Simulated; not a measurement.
# Ti2Se4, PBE with spin-orbit coupling: a self-consistent calculation at fixed positions

Program: an electronic-structure code (development build), plane waves with its own PAW datasets. The cell is a known structure type with other elements put in, then strained and with its atoms displaced. It was generated, and needn't be a real material.

## Input

Lengths are in Å, energies in eV and positions fractional. Keys for the starting density, mixing and convergence are left out.

```yaml
crystal:
  lattice:
    - [1.628316, 2.818974, -0.047024]
    - [-1.60233, 2.803971, -0.03748]
    - [-0.037624, -0.192336, 13.050511]
  atoms:
    - { symbol: Ti, position: [0.307825, 0.349933, 0.249534] }
    - { symbol: Ti, position: [0.660353, 0.72531, 0.746705] }
    - { symbol: Se, position: [0.32244, 0.339432, 0.624696] }
    - { symbol: Se, position: [0.675094, 0.624597, 0.122034] }
    - { symbol: Se, position: [0.256219, 0.36322, 0.877132] }
    - { symbol: Se, position: [0.700044, 0.581623, 0.383143] }
kpoints:
  mp_grid: { grid: [6, 6, 2], shift: [0.5, 0.5, 0.5] }
magnetization:
  noncollinear: true
  spin_orbit: true
scf:
  occupations: { method: fermi_dirac }
hamiltonian:
  pseudopotentials: { kind: paw_fr }
  xc: pbe
basis:
  ecutwfc: 420
```

## Result

- Free energy: -26881.4058 eV per cell, -4480.2343 eV per atom (its zero depends on the PAW datasets)
- Energy extrapolated to zero smearing: -26881.3588 eV per cell
- Valence electrons: 88
- k-points at the start of the run: 36
- Spin: spinor wavefunctions, with every site's spin moment under 0.01 μB

Electrons near each atom are the smooth valence density's integral over a sphere (radii in Å: Ti 1.40, Se 1.40). The spheres may overlap, only waves up to 11 Å⁻¹ are summed, and the values aren't ionic charges.

| Atom | Electrons |
|---|---|
| Ti 1 | 11.21 |
| Ti 2 | 11.35 |
| Se 3 | 15.22 |
| Se 4 | 15.15 |
| Se 5 | 15.13 |
| Se 6 | 15.09 |

Long-wave Fourier components of the smooth valence density, as its integral over the cell times exp(-iG·r), in electrons:

| h k l | d, Å | Re | Im |
|---|---|---|---|
| 0 0 1 | 13.046 | -0.43 | 0.62 |
| 0 0 2 | 6.523 | -18.6 | -0.58 |
| 0 0 3 | 4.349 | -0.17 | -1.39 |
| 0 0 4 | 3.261 | -30.1 | 2.75 |
| 1 0 0 | 2.812 | -19.2 | -1.20 |
| 1 1 0 | 2.811 | -27.5 | -2.89 |
| 0 1 0 | 2.790 | -33.9 | -3.00 |
| 1 1 -1 | 2.764 | 12.3 | 6.38 |
| 1 0 -1 | 2.760 | -12.5 | -2.27 |
| 1 0 1 | 2.738 | 16.5 | -0.93 |
| 0 1 -1 | 2.734 | -7.24 | -3.61 |
| 1 1 1 | 2.731 | -16.6 | -7.59 |
| 0 1 1 | 2.723 | 8.23 | 7.38 |
| 1 1 -2 | 2.609 | 6.25 | -1.52 |

This state isn't known to be the ground state.
